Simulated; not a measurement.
# Se4As4Zr4, a composed functional: a self-consistent calculation at fixed positions

Program: an electronic-structure code (development build), plane waves with its own PAW datasets. The cell is a known structure type with other elements put in, at an estimated volume. It was generated, and needn't be a real material.

## Input

Lengths are in Å, energies in eV and positions fractional. Keys for the starting density, mixing and convergence are left out.

```yaml
crystal:
  lattice:
    - [3.789363, 0.0, 0.0]
    - [0.0, 3.789833, 0.0]
    - [0.0, 0.0, 16.567549]
  atoms:
    - { symbol: Se, position: [0.248, 0.7465, 0.18591] }
    - { symbol: Se, position: [0.252, 0.7535, 0.68591] }
    - { symbol: Se, position: [0.752, 0.2535, 0.81409] }
    - { symbol: Se, position: [0.748, 0.2465, 0.31409] }
    - { symbol: As, position: [0.2362, 0.2638, 0.99997] }
    - { symbol: As, position: [0.2638, 0.2362, 0.49997] }
    - { symbol: As, position: [0.7638, 0.7362, 3.0e-05] }
    - { symbol: As, position: [0.7362, 0.7638, 0.50003] }
    - { symbol: Zr, position: [0.2454, 0.7444, 0.35971] }
    - { symbol: Zr, position: [0.2546, 0.7556, 0.85971] }
    - { symbol: Zr, position: [0.7546, 0.2556, 0.64029] }
    - { symbol: Zr, position: [0.7454, 0.2444, 0.14029] }
kpoints:
  mp_grid: { grid: [5, 5, 1], shift: [0.0, 0.0, 0.5] }
magnetization:
  spin_polarized: false
scf:
  occupations: { method: fermi_dirac }
  lower_state_search: "off"
hamiltonian:
  pseudopotentials: { kind: paw }
  xc: { exchange: { rpbe: 0.82, rpw86: 0.18 }, correlation: pbesol }
basis:
  ecutwfc: 420
```

## Result

- Free energy: -58264.1790 eV per cell, -4855.3482 eV per atom (its zero depends on the PAW datasets)
- Energy extrapolated to zero smearing: -58264.0837 eV per cell
- Valence electrons: 172
- k-points at the start of the run: 13
- Spin: not polarised

Electrons near each atom are the smooth valence density's integral over a sphere (radii in Å: Se 1.40, As 1.40, Zr 1.40). The spheres may overlap, only waves up to 11 Å⁻¹ are summed, and the values aren't ionic charges.

| Atom | Electrons |
|---|---|
| Se 1 | 15.22 |
| Se 2 | 15.22 |
| Se 3 | 15.22 |
| Se 4 | 15.22 |
| As 5 | 14.16 |
| As 6 | 14.16 |
| As 7 | 14.16 |
| As 8 | 14.16 |
| Zr 9 | 9.97 |
| Zr 10 | 9.97 |
| Zr 11 | 9.97 |
| Zr 12 | 9.97 |

Long-wave Fourier components of the smooth valence density, as the integral over the cell of the density times exp(-iG·r), in electrons:

| h k l | d, Å | Re | Im |
|---|---|---|---|
| 0 0 2 | 8.284 | 6.39 | 0.00 |
| 0 0 4 | 4.142 | 16.1 | 0.00 |
| 0 1 1 | 3.694 | -3.67 | 0.00 |
| 0 1 -1 | 3.694 | -3.67 | 0.00 |
| 1 0 1 | 3.694 | 3.60 | 0.00 |
| 1 0 -1 | 3.694 | 3.60 | 0.00 |
| 0 1 2 | 3.446 | 7.44 | 0.00 |
| 0 1 -2 | 3.446 | -7.44 | 0.00 |
| 1 0 2 | 3.446 | -7.41 | 0.00 |
| 1 0 -2 | 3.446 | 7.41 | 0.00 |
| 0 1 3 | 3.125 | -3.39 | 0.00 |
| 0 1 -3 | 3.125 | -3.39 | 0.00 |
| 1 0 3 | 3.124 | 3.65 | 0.00 |
| 1 0 -3 | 3.124 | 3.65 | 0.00 |

This state isn't known to be the ground state.
